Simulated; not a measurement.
# Ir3Hf, a composed functional: a self-consistent calculation at fixed positions

Program: an electronic-structure code (development build), plane waves with its own PAW datasets. The cell is a slab in vacuum. It was generated, and needn't be a real material.

## Input

Lengths are in Å, energies in eV and positions fractional. Keys for the starting density, mixing and convergence are left out.

```yaml
crystal:
  lattice:
    - [5.46397, 0.0, 0.0]
    - [-0.159378, -3.727411, 0.0]
    - [0.0, 0.0, 18.53478855]
  atoms:
    - { symbol: Ir, position: [0.086427, 0.493008, 0.46249651] }
    - { symbol: Ir, position: [0.637524, 0.504588, 0.45859709] }
    - { symbol: Ir, position: [0.872177, 0.983766, 0.53155154] }
    - { symbol: Hf, position: [0.400569, 0.088076, 0.54140292] }
kpoints:
  mp_grid: { grid: [4, 5, 1], shift: [0.0, 0.0, 0.0] }
magnetization:
  spin_polarized: false
scf:
  occupations: { method: fermi_dirac }
  lower_state_search: "off"
hamiltonian:
  pseudopotentials: { kind: paw }
  xc: { exchange: { pbe: 0.24, rpw86: 0.76 }, correlation: pbe }
efield:
  axis: 3
  dipole_correction: true
  amplitude: -0.087
basis:
  ecutwfc: 420
```

## Result

- Free energy: -51752.7595 eV per cell, -12938.1899 eV per atom (its zero depends on the PAW datasets)
- Energy extrapolated to zero smearing: -51752.6668 eV per cell
- Valence electrons: 77
- k-points at the start of the run: 11
- Spin: not polarised

Electrons near each atom are the smooth valence density's integral over a sphere (radii in Å: Ir 1.40, Hf 1.40). The spheres may overlap, only waves up to 11 Å⁻¹ are summed, and the values aren't ionic charges.

| Atom | Electrons |
|---|---|
| Ir 1 | 15.95 |
| Ir 2 | 16.00 |
| Ir 3 | 16.02 |
| Hf 4 | 24.02 |

Long-wave Fourier components of the smooth valence density, as its integral over the cell times exp(-iG·r), in electrons:

| h k l | d, Å | Re | Im |
|---|---|---|---|
| 0 0 1 | 18.535 | -73.6 | 1.66 |
| 0 0 2 | 9.267 | 64.2 | -3.21 |
| 0 0 3 | 6.178 | -50.6 | 4.57 |
| 1 0 0 | 5.459 | -5.29 | 0.69 |
| 1 0 1 | 5.237 | 7.20 | -3.72 |
| 1 0 -1 | 5.237 | 2.66 | 2.36 |
| 1 0 2 | 4.704 | -8.16 | 6.44 |
| 1 0 -2 | 4.704 | 0.35 | -5.08 |
| 0 0 4 | 4.634 | 35.2 | -5.69 |
| 1 0 3 | 4.091 | 8.07 | -8.61 |
| 1 0 -3 | 4.091 | -3.35 | 7.14 |
| 0 1 0 | 3.727 | 4.84 | -9.27 |
| 0 0 5 | 3.707 | -19.8 | 6.51 |
| 0 1 1 | 3.654 | -2.47 | 21.1 |

This state isn't known to be the ground state.
